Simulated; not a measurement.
# Mn2P2Li2, a composed functional: a self-consistent calculation at fixed positions

Program: an electronic-structure code (development build), plane waves with its own PAW datasets. The cell is a known structure type with other elements put in, then strained and with its atoms displaced. It was generated, and needn't be a real material.

## Input

Lengths are in Å, energies in eV and positions fractional. Keys for the starting density, mixing and convergence are left out.

```yaml
crystal:
  lattice:
    - [4.067978, -0.025607, 0.078305]
    - [-0.025607, 4.229375, -0.010145]
    - [0.113499, -0.014704, 6.105211]
  atoms:
    - { symbol: Mn, position: [0.02012, 0.021437, 0.019528], spin: 4.5 }
    - { symbol: Mn, position: [0.522212, 0.499271, 0.001495], spin: 4.5 }
    - { symbol: P, position: [0.968613, 0.50571, 0.774347] }
    - { symbol: P, position: [0.500422, 0.996104, 0.205111] }
    - { symbol: Li, position: [0.003556, 0.995079, 0.519207] }
    - { symbol: Li, position: [0.488744, 0.508387, 0.480905] }
kpoints:
  mp_grid: { grid: [5, 4, 3], shift: [0, 0, 0] }
magnetization:
  spin_polarized: true
scf:
  occupations: { method: fermi_dirac, width: 0.0733 }
hamiltonian:
  pseudopotentials: { kind: paw }
  xc:
    exchange: hjs_pbesol
    correlation: pbesol
    exx: { coeff: 0.184, omega: 0.216 }
basis:
  ecutwfc: 420
```

## Result

- Free energy: -9646.6841 eV per cell, -1607.7807 eV per atom (its zero depends on the PAW datasets)
- Energy extrapolated to zero smearing: -9646.6840 eV per cell
- Valence electrons: 46
- k-points at the start of the run: 31
- Spin: collinear
- Total spin moment of the cell: about 0.0 μB

Electrons near each atom are the smooth valence density's integral over a sphere (radii in Å: Mn 1.40, P 1.39, Li 1.40). The spheres may overlap, only waves up to 11 Å⁻¹ are summed, and the values aren't ionic charges. The spin moments are the program's own, from other spheres that don't overlap.

| Atom | Electrons | Spin moment, μB |
|---|---|---|
| Mn 1 | 14.32 | -3.83 |
| Mn 2 | 14.36 | 3.77 |
| P 3 | 4.69 | 0.00 |
| P 4 | 4.83 | 0.00 |
| Li 5 | 2.64 | 0.01 |
| Li 6 | 2.63 | -0.01 |

Long-wave Fourier components of the smooth valence density, as its integral over the cell times exp(-iG·r), in electrons:

| h k l | d, Å | Re | Im |
|---|---|---|---|
| 0 0 1 | 6.102 | 23.6 | -1.64 |
| 0 1 0 | 4.229 | -0.10 | -1.33 |
| 1 0 0 | 4.066 | -0.04 | 0.56 |
| 0 1 -1 | 3.483 | 0.33 | 3.85 |
| 0 1 1 | 3.469 | -0.08 | -7.19 |
| 1 0 1 | 3.444 | -1.04 | 4.27 |
| 1 0 -1 | 3.326 | 0.25 | -3.14 |
| 0 0 2 | 3.051 | 20.7 | -3.21 |
| 1 -1 0 | 2.949 | 20.5 | -1.65 |
| 1 1 0 | 2.913 | 20.0 | -4.28 |
| 1 -1 1 | 2.688 | 15.5 | -2.74 |
| 1 1 1 | 2.654 | 14.5 | -5.07 |
| 1 -1 -1 | 2.624 | 14.5 | -0.22 |
| 1 1 -1 | 2.605 | 14.5 | -2.58 |

This state isn't known to be the ground state.
